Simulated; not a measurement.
# EuGe2Pd2, PBE: a self-consistent calculation at fixed positions

Program: an electronic-structure code (development build), plane waves with its own PAW datasets. The cell is a known structure type with other elements put in, then strained and with its atoms displaced. It was generated, and needn't be a real material.

## Input

Lengths are in Å, energies in eV and positions fractional. Keys for the starting density, mixing and convergence are left out.

```yaml
crystal:
  lattice:
    - [-0.005598, 4.502909, 0.001195]
    - [4.455179, -0.005598, -0.004992]
    - [2.230618, 2.247261, -5.24223]
  atoms:
    - { symbol: Eu, position: [0.978959, 0.998169, 0.013989] }
    - { symbol: Ge, position: [0.407268, 0.409572, 0.250638] }
    - { symbol: Ge, position: [0.653836, 0.624935, 0.734578] }
    - { symbol: Pd, position: [0.769561, 0.255964, 0.51183] }
    - { symbol: Pd, position: [0.292927, 0.734996, 0.488195] }
kpoints:
  mp_grid: { grid: [4, 5, 4], shift: [0.5, 0.5, 0.5] }
magnetization:
  spin_polarized: false
scf:
  occupations: { method: fermi_dirac }
  lower_state_search: "off"
hamiltonian:
  pseudopotentials: { kind: paw }
  xc: pbe
basis:
  ecutwfc: 420
```

## Result

- Free energy: -31298.9268 eV per cell, -6259.7854 eV per atom (its zero depends on the PAW datasets)
- Energy extrapolated to zero smearing: -31298.4501 eV per cell
- Valence electrons: 81
- k-points at the start of the run: 40
- Spin: not polarised

Electrons near each atom are the smooth valence density's integral over a sphere (radii in Å: Eu 1.40, Ge 1.40, Pd 1.40). The spheres may overlap, only waves up to 11 Å⁻¹ are summed, and the values aren't ionic charges.

| Atom | Electrons |
|---|---|
| Eu 1 | 14.62 |
| Ge 2 | 13.04 |
| Ge 3 | 13.02 |
| Pd 4 | 17.34 |
| Pd 5 | 17.35 |

Long-wave Fourier components of the smooth valence density, as its integral over the cell times exp(-iG·r), in electrons:

| h k l | d, Å | Re | Im |
|---|---|---|---|
| 0 0 1 | 5.240 | -18.6 | -1.26 |
| 1 0 0 | 4.138 | -5.86 | 5.10 |
| 1 0 1 | 4.136 | -2.70 | 2.73 |
| 0 1 1 | 4.103 | 2.86 | 0.01 |
| 0 1 0 | 4.097 | -7.21 | 1.97 |
| 1 -1 0 | 3.171 | 6.23 | 4.96 |
| 1 1 1 | 3.163 | 5.07 | -0.30 |
| 1 0 -1 | 2.761 | 24.9 | -1.86 |
| 1 0 2 | 2.760 | 24.7 | -2.12 |
| 0 1 2 | 2.752 | 19.4 | -1.82 |
| 0 1 -1 | 2.746 | 20.6 | -1.00 |
| 1 -1 -1 | 2.715 | 26.2 | -2.52 |
| 1 -1 1 | 2.711 | 30.3 | -4.51 |
| 1 1 2 | 2.709 | 25.7 | -2.98 |

This state isn't known to be the ground state.
